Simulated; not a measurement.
# S8Sb2Cu6, PBEsol: a self-consistent calculation at fixed positions

Program: an electronic-structure code (development build), plane waves with its own PAW datasets. The cell is strained, with displaced atoms. It was generated, and needn't be a real material.

## Input

Lengths are in Å, energies in eV and positions fractional. Keys for the starting density, mixing and convergence are left out.

```yaml
crystal:
  lattice:
    - [-0.080691, 5.679417, 5.453083]
    - [5.023371, 0.03876, 5.333632]
    - [5.021868, 5.558463, 0.040263]
  atoms:
    - { symbol: S, position: [0.113723, 0.127377, 0.122443] }
    - { symbol: S, position: [0.344282, 0.875716, 0.891792] }
    - { symbol: S, position: [0.118419, 0.138279, 0.585773] }
    - { symbol: S, position: [0.821383, 0.392753, 0.889079] }
    - { symbol: S, position: [0.638955, 0.132825, 0.135843] }
    - { symbol: S, position: [0.882949, 0.851018, 0.869718] }
    - { symbol: S, position: [0.125751, 0.633322, 0.108788] }
    - { symbol: S, position: [0.87008, 0.883674, 0.382069] }
    - { symbol: Sb, position: [0.227714, 0.238122, 0.263823] }
    - { symbol: Sb, position: [0.725602, 0.739925, 0.758451] }
    - { symbol: Cu, position: [0.492919, 0.986331, 0.995632] }
    - { symbol: Cu, position: [0.506051, 0.016316, 0.484376] }
    - { symbol: Cu, position: [0.020258, 0.48088, 0.483252] }
    - { symbol: Cu, position: [0.003253, 0.542455, 0.985911] }
    - { symbol: Cu, position: [0.514011, 0.498693, 0.990668] }
    - { symbol: Cu, position: [0.986211, 0.044697, 0.471053] }
kpoints:
  mp_grid: { grid: [3, 3, 3], shift: [0.5, 0.0, 0.5] }
magnetization:
  spin_polarized: false
scf:
  occupations: { method: cold, width: 0.0779 }
  lower_state_search: "off"
hamiltonian:
  pseudopotentials: { kind: paw }
  xc: pbesol
basis:
  ecutwfc: 420
```

## Result

- Free energy: -59412.0782 eV per cell, -3713.2549 eV per atom (its zero depends on the PAW datasets)
- Energy extrapolated to zero smearing: -59412.0784 eV per cell
- Valence electrons: 192
- k-points at the start of the run: 14
- Spin: not polarised

Electrons near each atom are the smooth valence density's integral over a sphere (radii in Å: S 1.32, Sb 1.40, Cu 1.40). The spheres may overlap, only waves up to 11 Å⁻¹ are summed, and the values aren't ionic charges.

| Atom | Electrons |
|---|---|
| S 1 | 5.70 |
| S 2 | 5.56 |
| S 3 | 6.19 |
| S 4 | 6.03 |
| S 5 | 5.54 |
| S 6 | 5.86 |
| S 7 | 5.67 |
| S 8 | 5.58 |
| Sb 9 | 14.14 |
| Sb 10 | 13.89 |
| Cu 11 | 18.78 |
| Cu 12 | 18.85 |
| Cu 13 | 19.11 |
| Cu 14 | 19.28 |
| Cu 15 | 19.39 |
| Cu 16 | 19.29 |

Long-wave Fourier components of the smooth valence density, as its integral over the cell times exp(-iG·r), in electrons:

| h k l | d, Å | Re | Im |
|---|---|---|---|
| 1 0 0 | 6.277 | 13.9 | 1.34 |
| 1 1 1 | 6.147 | 14.8 | 1.49 |
| 0 0 1 | 6.100 | 13.6 | -4.87 |
| 0 1 0 | 6.098 | 12.8 | -2.42 |
| 1 0 1 | 5.597 | -59.5 | -4.95 |
| 1 1 0 | 5.371 | -55.5 | -4.56 |
| 0 1 1 | 5.062 | -61.6 | 9.40 |
| 2 1 1 | 3.933 | -11.7 | 16.1 |
| 0 1 -1 | 3.821 | -7.90 | 23.3 |
| 1 -1 0 | 3.783 | -10.8 | 3.52 |
| 1 1 2 | 3.727 | -10.3 | -2.80 |
| 1 0 -1 | 3.712 | -11.1 | 8.24 |
| 1 2 1 | 3.657 | -11.8 | -9.32 |
| 2 0 1 | 3.376 | -9.40 | -3.86 |

This state isn't known to be the ground state.
